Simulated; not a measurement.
# Ni2SnV, RPBE +U: a self-consistent calculation at fixed positions

Program: an electronic-structure code (development build), plane waves with its own PAW datasets. The cell is strained, with displaced atoms. It was generated, and needn't be a real material.

## Input

Lengths are in Å, energies in eV and positions fractional. Keys for the starting density, mixing and convergence are left out.

```yaml
crystal:
  lattice:
    - [-0.002004, 3.009737, 3.006892]
    - [2.991367, 0.014797, 2.990091]
    - [3.00409, 3.005659, 0.002075]
  atoms:
    - { symbol: Ni, position: [0.17232, 0.303498, 0.222343] }
    - { symbol: Ni, position: [0.7466, 0.692379, 0.714737] }
    - { symbol: Sn, position: [0.965509, 0.982697, 0.005618] }
    - { symbol: V, position: [0.513442, 0.480086, 0.483066] }
kpoints:
  mp_grid: { grid: [5, 5, 5], shift: [0.5, 0.0, 0.5] }
magnetization:
  spin_polarized: false
scf:
  occupations: { method: fermi_dirac }
  lower_state_search: "off"
hamiltonian:
  pseudopotentials: { kind: paw }
  xc: rpbe
  hubbard:
    projectors: all-electron-ortho-atomic
    sites: [{ species: V, l: d, u_eff: 1.46 }]
basis:
  ecutwfc: 420
```

## Result

- Free energy: -20637.2843 eV per cell, -5159.3211 eV per atom (its zero depends on the PAW datasets)
- Energy extrapolated to zero smearing: -20637.2316 eV per cell
- Valence electrons: 63
- k-points at the start of the run: 63
- Spin: not polarised

Electrons near each atom are the smooth valence density's integral over a sphere (radii in Å: Ni 1.38, Sn 1.40, V 1.40). The spheres may overlap, only waves up to 11 Å⁻¹ are summed, and the values aren't ionic charges.

| Atom | Electrons |
|---|---|
| Ni 1 | 18.10 |
| Ni 2 | 18.06 |
| Sn 3 | 12.70 |
| V 4 | 12.31 |

Eigenvalues of the Hubbard occupation matrices (for one spin):

- V 4 3d: 0.22 0.24 0.50 0.52 0.53

Long-wave Fourier components of the smooth valence density, as the integral over the cell of the density times exp(-iG·r), in electrons:

| h k l | d, Å | Re | Im |
|---|---|---|---|
| 1 0 0 | 3.471 | 6.34 | 4.47 |
| 1 1 1 | 3.468 | 3.33 | 3.12 |
| 0 0 1 | 3.465 | -0.65 | -1.44 |
| 0 1 0 | 3.446 | -9.95 | -0.28 |
| 1 0 1 | 3.000 | -7.66 | -10.1 |
| 0 1 1 | 2.999 | -8.63 | -2.81 |
| 1 1 0 | 2.997 | -10.1 | -4.26 |
| 2 1 1 | 2.127 | 27.4 | 17.6 |
| 1 0 -1 | 2.125 | 32.6 | 1.47 |
| 1 1 2 | 2.125 | 28.4 | 16.3 |
| 1 -1 0 | 2.117 | 29.2 | 3.73 |
| 1 2 1 | 2.115 | 28.1 | 12.7 |
| 0 1 -1 | 2.114 | 31.9 | -2.91 |
| 2 1 2 | 1.813 | -0.05 | 2.33 |

This state isn't known to be the ground state. Spin polarisation was switched off, and a magnetic state may lie much lower.
